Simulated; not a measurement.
# Co2SiNb, PBE with spin-orbit coupling: a self-consistent calculation at fixed positions

Program: an electronic-structure code (development build), plane waves with its own PAW datasets. The cell is a known structure type with other elements put in, then strained and with its atoms displaced. It was generated, and needn't be a real material.

## Input

Lengths are in Å, energies in eV and positions fractional. Keys for the starting density, mixing and convergence are left out.

```yaml
crystal:
  lattice:
    - [-0.003819, 2.959038, 3.020156]
    - [2.971282, -0.044206, 3.060543]
    - [2.908272, 2.936415, 0.018804]
  atoms:
    - { symbol: Co, position: [0.265818, 0.233785, 0.22045], spin: 3, spin_axis: [-0.0009, 0.69984, 0.7143] }
    - { symbol: Co, position: [0.804079, 0.685315, 0.820773], spin: 3, spin_axis: [-0.0009, 0.69984, 0.7143] }
    - { symbol: Si, position: [0.03473, 0.012749, 0.978393] }
    - { symbol: Nb, position: [0.492706, 0.444302, 0.537895], spin: 1, spin_axis: [-0.0009, 0.69984, 0.7143] }
kpoints:
  mp_grid: { grid: [5, 5, 5], shift: [0.0, 0.0, 0.5] }
magnetization:
  noncollinear: true
  spin_orbit: true
scf:
  occupations: { method: fermi_dirac, width: 0.141 }
hamiltonian:
  pseudopotentials: { kind: paw_fr }
  xc: pbe
basis:
  ecutwfc: 420
```

## Result

- Free energy: -15442.8169 eV per cell, -3860.7042 eV per atom (its zero depends on the PAW datasets)
- Energy extrapolated to zero smearing: -15442.6941 eV per cell
- Valence electrons: 51
- k-points at the start of the run: 125
- Spin: spinor wavefunctions
- Total spin moment of the cell: about (0.0, 0.1, 0.1) μB

Electrons near each atom are the smooth valence density's integral over a sphere (radii in Å: Co 1.39, Si 1.40, Nb 1.40). The spheres may overlap, only waves up to 11 Å⁻¹ are summed, and the values aren't ionic charges. The spin moments are the program's own, under a smooth weight round each atom that overlaps its neighbours', so an atom can show some of a neighbour's spin and they needn't add up to the total.

| Atom | Electrons | Spin moment (x, y, z), μB |
|---|---|---|
| Co 1 | 17.16 | 0.00, 0.03, 0.03 |
| Co 2 | 17.16 | 0.00, 0.05, 0.05 |
| Si 3 | 3.61 | 0.00, 0.00, 0.00 |
| Nb 4 | 11.62 | 0.00, 0.00, 0.00 |

Long-wave Fourier components of the smooth valence density, as its integral over the cell times exp(-iG·r), in electrons:

| h k l | d, Å | Re | Im |
|---|---|---|---|
| 0 1 0 | 3.498 | -9.89 | -3.91 |
| 1 0 0 | 3.436 | -3.13 | -1.41 |
| 1 1 1 | 3.429 | -13.7 | -0.77 |
| 0 0 1 | 3.400 | 2.26 | 0.96 |
| 1 1 0 | 3.030 | -18.1 | 1.46 |
| 1 0 1 | 2.969 | -13.8 | 6.47 |
| 0 1 1 | 2.941 | -16.9 | -2.30 |
| 1 2 1 | 2.131 | 23.5 | 5.17 |
| 0 1 -1 | 2.128 | 20.2 | 8.95 |
| 2 1 1 | 2.114 | 21.6 | -4.93 |
| 1 -1 0 | 2.113 | 21.2 | -10.1 |
| 1 0 -1 | 2.090 | 23.2 | -0.70 |
| 1 1 2 | 2.066 | 19.8 | -3.92 |
| 1 2 0 | 1.836 | 0.70 | -1.20 |

This state isn't known to be the ground state.
